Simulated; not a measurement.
# SnCeCu2, PBE: a self-consistent calculation at fixed positions

Program: an electronic-structure code (development build), plane waves with its own PAW datasets. The cell is a known structure type with other elements put in, then strained and with its atoms displaced. It was generated, and needn't be a real material.

## Input

Lengths are in Å, energies in eV and positions fractional. Keys for the starting density, mixing and convergence are left out.

```yaml
crystal:
  lattice:
    - [0.003207, 3.396473, 3.394448]
    - [3.394028, 0.004727, 3.392928]
    - [3.39724, 3.398164, 0.001516]
  atoms:
    - { symbol: Sn, position: [0.50936, 0.487447, 0.498407] }
    - { symbol: Ce, position: [0.975745, 0.010046, 0.009466] }
    - { symbol: Cu, position: [0.250143, 0.22341, 0.270711] }
    - { symbol: Cu, position: [0.737743, 0.77144, 0.783131] }
kpoints:
  mp_grid: { grid: [5, 5, 5], shift: [0.5, 0.5, 0.5] }
magnetization:
  spin_polarized: false
scf:
  occupations: { method: fermi_dirac }
  lower_state_search: "off"
hamiltonian:
  pseudopotentials: { kind: paw }
  xc: pbe
basis:
  ecutwfc: 420
```

## Result

- Free energy: -25851.4392 eV per cell, -6462.8598 eV per atom (its zero depends on the PAW datasets)
- Energy extrapolated to zero smearing: -25851.3546 eV per cell
- Valence electrons: 64
- k-points at the start of the run: 63
- Spin: not polarised

Electrons near each atom are the smooth valence density's integral over a sphere (radii in Å: Sn 1.40, Ce 1.40, Cu 1.40). The spheres may overlap, only waves up to 11 Å⁻¹ are summed, and the values aren't ionic charges.

| Atom | Electrons |
|---|---|
| Sn 1 | 12.25 |
| Ce 2 | 9.38 |
| Cu 3 | 18.54 |
| Cu 4 | 18.56 |

Long-wave Fourier components of the smooth valence density, as its integral over the cell times exp(-iG·r), in electrons:

| h k l | d, Å | Re | Im |
|---|---|---|---|
| 1 1 1 | 3.923 | -8.14 | 0.47 |
| 0 0 1 | 3.920 | -2.10 | -0.70 |
| 1 0 0 | 3.918 | -4.64 | 1.55 |
| 0 1 0 | 3.915 | 1.53 | -1.13 |
| 1 0 1 | 3.395 | -15.9 | 4.11 |
| 0 1 1 | 3.394 | -15.3 | 4.71 |
| 1 1 0 | 3.393 | -16.0 | -0.97 |
| 1 1 2 | 2.402 | 33.6 | -6.95 |
| 2 1 1 | 2.401 | 34.8 | -1.67 |
| 1 0 -1 | 2.400 | 34.4 | 5.44 |
| 1 2 1 | 2.400 | 33.8 | -1.82 |
| 0 1 -1 | 2.399 | 34.5 | 5.17 |
| 1 -1 0 | 2.398 | 34.5 | 0.26 |
| 2 1 2 | 2.049 | -0.32 | -0.54 |

This state isn't known to be the ground state.
